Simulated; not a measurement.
# Pd2Eu, r2SCAN: a self-consistent calculation at fixed positions

Program: an electronic-structure code (development build), plane waves with its own PAW datasets. The cell is strained, with displaced atoms. It was generated, and needn't be a real material.

## Input

Lengths are in Å, energies in eV and positions fractional. Keys for the starting density, mixing and convergence are left out.

```yaml
crystal:
  lattice:
    - [-0.067604, 4.171128, -0.086114]
    - [4.01363, -0.067604, -0.030219]
    - [2.008219, 2.152087, -5.052257]
  atoms:
    - { symbol: Pd, position: [0.83143, 0.313453, 0.45055] }
    - { symbol: Pd, position: [0.394381, 0.788645, 0.467365] }
    - { symbol: Eu, position: [0.035149, 0.983601, 0.985865] }
kpoints:
  mp_grid: { grid: [5, 5, 4], shift: [0.0, 0.5, 0.5] }
magnetization:
  spin_polarized: false
scf:
  occupations: { method: fermi_dirac }
  lower_state_search: standard
hamiltonian:
  pseudopotentials: { kind: paw }
  xc: r2scan
basis:
  ecutwfc: 500
```

## Result

- Free energy: -22744.8188 eV per cell, -7581.6063 eV per atom (its zero depends on the PAW datasets)
- Energy extrapolated to zero smearing: -22744.7353 eV per cell
- Valence electrons: 53
- k-points at the start of the run: 50
- Spin: not polarised

Electrons near each atom are the smooth valence density's integral over a sphere (radii in Å: Pd 1.40, Eu 1.40). The spheres may overlap, only waves up to 11 Å⁻¹ are summed, and the values aren't ionic charges.

| Atom | Electrons |
|---|---|
| Pd 1 | 17.18 |
| Pd 2 | 17.18 |
| Eu 3 | 14.63 |

Long-wave Fourier components of the smooth valence density, as its integral over the cell times exp(-iG·r), in electrons:

| h k l | d, Å | Re | Im |
|---|---|---|---|
| 0 0 1 | 4.990 | -16.5 | -6.69 |
| 1 0 1 | 3.903 | 17.7 | -4.55 |
| 1 0 0 | 3.790 | 7.08 | 0.99 |
| 0 1 1 | 3.743 | 11.8 | 2.11 |
| 0 1 0 | 3.702 | 9.17 | 1.82 |
| 1 -1 0 | 2.940 | -11.4 | 5.33 |
| 1 1 1 | 2.843 | -6.45 | 15.1 |
| 1 0 2 | 2.654 | 2.40 | 0.82 |
| 0 1 2 | 2.581 | 8.55 | 2.41 |
| 1 -1 1 | 2.553 | 26.9 | -4.36 |
| 1 0 -1 | 2.549 | 9.43 | -4.90 |
| 0 1 -1 | 2.542 | 10.4 | -1.34 |
| 1 -1 -1 | 2.514 | 22.8 | -14.9 |
| 1 1 2 | 2.513 | 25.0 | -8.96 |

This state isn't known to be the ground state.
